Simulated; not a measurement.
# PdRuO2, a composed functional: a self-consistent calculation at fixed positions

Program: an electronic-structure code (development build), plane waves with its own PAW datasets. The cell is a known structure type with other elements put in, then strained and with its atoms displaced. It was generated, and needn't be a real material.

## Input

Lengths are in Å, energies in eV and positions fractional. Keys for the starting density, mixing and convergence are left out.

```yaml
crystal:
  lattice:
    - [1.449096, 2.481764, 0.009055]
    - [-1.438398, 2.475588, 0.006401]
    - [0.001993, -1.633757, 6.00425]
  atoms:
    - { symbol: Pd, position: [0.014066, 0.976971, 0.007454] }
    - { symbol: Ru, position: [0.520426, 0.521327, 0.514343] }
    - { symbol: O, position: [0.133637, 0.127033, 0.344568] }
    - { symbol: O, position: [0.872161, 0.875977, 0.675884] }
kpoints:
  mp_grid: { grid: [5, 5, 2], shift: [0, 0, 0] }
magnetization:
  spin_polarized: false
scf:
  occupations: { method: fermi_dirac, width: 0.0713 }
hamiltonian:
  pseudopotentials: { kind: paw }
  xc:
    exchange: pbe
    correlation: pbe
    exx: { coeff: 0.462, omega: 0.32 }
basis:
  ecutwfc: 420
```

## Result

The hybrid ran on the mesh above. Its free energy and density were then corrected to a 7×7×3 mesh, by adding the change that a PBE run showed between the two meshes.

- Free energy: -13990.1432 eV per cell, -3497.5358 eV per atom (its zero depends on the PAW datasets)
- Valence electrons: 46
- k-points at the start of the run: 26
- Spin: not polarised

Electrons near each atom are the smooth valence density's integral over a sphere (radii in Å: Pd 1.40, Ru 1.40, O 0.95). The spheres may overlap, only waves up to 11 Å⁻¹ are summed, and the values aren't ionic charges.

| Atom | Electrons |
|---|---|
| Pd 1 | 17.43 |
| Ru 2 | 16.53 |
| O 3 | 5.93 |
| O 4 | 6.01 |

Long-wave Fourier components of the smooth valence density, as its integral over the cell times exp(-iG·r), in electrons:

| h k l | d, Å | Re | Im |
|---|---|---|---|
| 0 0 1 | 6.009 | -3.43 | 0.84 |
| 0 0 2 | 3.005 | 16.9 | -2.25 |
| 1 0 0 | 2.478 | 7.14 | 0.05 |
| 0 1 0 | 2.467 | 7.22 | 2.38 |
| 1 1 -1 | 2.454 | 8.59 | 2.56 |
| 1 0 -1 | 2.406 | 19.1 | -0.57 |
| 0 1 -1 | 2.400 | 18.6 | 1.56 |
| 1 1 0 | 2.394 | 16.4 | -1.42 |
| 1 0 1 | 2.190 | 8.30 | -2.05 |
| 0 1 1 | 2.181 | 8.30 | -0.19 |
| 1 1 -2 | 2.166 | 9.15 | 0.11 |
| 1 0 -2 | 2.050 | -4.28 | -0.95 |
| 1 1 1 | 2.049 | -3.21 | 2.66 |
| 0 1 -2 | 2.048 | -4.49 | 0.82 |

This state isn't known to be the ground state.
